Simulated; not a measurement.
# Sr12Ga4N12, PBE: a self-consistent calculation at fixed positions

Program: an electronic-structure code (development build), plane waves with its own PAW datasets. The cell is strained, with displaced atoms. It was generated, and needn't be a real material.

## Input

Lengths are in Å, energies in eV and positions fractional. Keys for the starting density, mixing and convergence are left out.

```yaml
crystal:
  lattice:
    - [7.537322, -0.146785, 0.14884]
    - [-3.895781, 6.796229, 0.038193]
    - [0.212348, 0.185519, 10.842544]
  atoms:
    - { symbol: Sr, position: [0.347419, 0.296241, 0.118821] }
    - { symbol: Sr, position: [0.367987, 0.285263, 0.625737] }
    - { symbol: Sr, position: [0.058424, 0.343527, 0.379983] }
    - { symbol: Sr, position: [0.070916, 0.375559, 0.86483] }
    - { symbol: Sr, position: [0.704062, 0.067837, 0.118421] }
    - { symbol: Sr, position: [0.720914, 0.067903, 0.615759] }
    - { symbol: Sr, position: [0.638609, 0.725069, 0.376795] }
    - { symbol: Sr, position: [0.642513, 0.721203, 0.880632] }
    - { symbol: Sr, position: [0.912278, 0.656816, 0.125327] }
    - { symbol: Sr, position: [0.947608, 0.65942, 0.624367] }
    - { symbol: Sr, position: [0.304751, 0.944542, 0.385965] }
    - { symbol: Sr, position: [0.279239, 0.933015, 0.882255] }
    - { symbol: Ga, position: [0.339773, 0.674857, 0.115131] }
    - { symbol: Ga, position: [0.325035, 0.661194, 0.627845] }
    - { symbol: Ga, position: [0.685439, 0.330426, 0.37474] }
    - { symbol: Ga, position: [0.696322, 0.342405, 0.878681] }
    - { symbol: "N", position: [0.092375, 0.407097, 0.126551] }
    - { symbol: "N", position: [0.11884, 0.415367, 0.619207] }
    - { symbol: "N", position: [0.69454, 0.084087, 0.368795] }
    - { symbol: "N", position: [0.704793, 0.104049, 0.879136] }
    - { symbol: "N", position: [0.605849, 0.698845, 0.125662] }
    - { symbol: "N", position: [0.588791, 0.694649, 0.6159] }
    - { symbol: "N", position: [0.915397, 0.607331, 0.382218] }
    - { symbol: "N", position: [0.914444, 0.605788, 0.873061] }
    - { symbol: "N", position: [0.297713, 0.897398, 0.116364] }
    - { symbol: "N", position: [0.303281, 0.909947, 0.632869] }
    - { symbol: "N", position: [0.414463, 0.313948, 0.387561] }
    - { symbol: "N", position: [0.426283, 0.329235, 0.87037] }
kpoints:
  mp_grid: { grid: [3, 3, 2], shift: [0.5, 0.5, 0.0] }
magnetization:
  spin_polarized: false
scf:
  occupations: { method: cold, width: 0.0634 }
  lower_state_search: "off"
hamiltonian:
  pseudopotentials: { kind: paw }
  xc: pbe
basis:
  ecutwfc: 420
```

## Result

- Free energy: -62286.0587 eV per cell, -2224.5021 eV per atom (its zero depends on the PAW datasets)
- Energy extrapolated to zero smearing: -62286.0587 eV per cell
- Valence electrons: 232
- k-points at the start of the run: 10
- Spin: not polarised

Electrons near each atom are the smooth valence density's integral over a sphere (radii in Å: Sr 1.40, Ga 1.40, N 1.02). The spheres may overlap, only waves up to 11 Å⁻¹ are summed, and the values aren't ionic charges.

| Atom | Electrons |
|---|---|
| Sr 1 | 8.12 |
| Sr 2 | 8.13 |
| Sr 3 | 8.17 |
| Sr 4 | 8.20 |
| Sr 5 | 8.14 |
| Sr 6 | 8.12 |
| Sr 7 | 8.11 |
| Sr 8 | 8.12 |
| Sr 9 | 8.14 |
| Sr 10 | 8.18 |
| Sr 11 | 8.14 |
| Sr 12 | 8.13 |
| Ga 13 | 12.79 |
| Ga 14 | 13.16 |
| Ga 15 | 12.67 |
| Ga 16 | 12.92 |
| N 17 | 4.69 |
| N 18 | 4.88 |
| N 19 | 4.77 |
| N 20 | 4.76 |
| N 21 | 4.77 |
| N 22 | 4.76 |
| N 23 | 4.68 |
| N 24 | 4.79 |
| N 25 | 4.74 |
| N 26 | 4.72 |
| N 27 | 4.69 |
| N 28 | 4.69 |

Long-wave Fourier components of the smooth valence density, as the integral over the cell of the density times exp(-iG·r), in electrons:

| h k l | d, Å | Re | Im |
|---|---|---|---|
| 0 0 1 | 10.831 | 0.08 | 1.61 |
| 0 1 0 | 6.716 | -27.4 | 2.59 |
| 1 -1 0 | 6.681 | -30.7 | 2.59 |
| 1 0 0 | 6.460 | -25.7 | 1.86 |
| 0 1 1 | 5.799 | -2.02 | -0.49 |
| 1 -1 1 | 5.733 | 1.28 | -1.91 |
| 1 0 1 | 5.678 | 3.60 | 3.00 |
| 1 -1 -1 | 5.640 | -1.20 | 0.73 |
| 0 1 -1 | 5.620 | -0.66 | 5.27 |
| 1 0 -1 | 5.427 | -3.84 | -0.44 |
| 0 0 2 | 5.416 | 6.90 | -0.04 |
| 0 1 2 | 4.290 | 39.0 | 0.50 |
| 1 0 2 | 4.259 | -42.4 | 2.29 |
| 1 -1 2 | 4.245 | 33.7 | -4.40 |

This state isn't known to be the ground state.
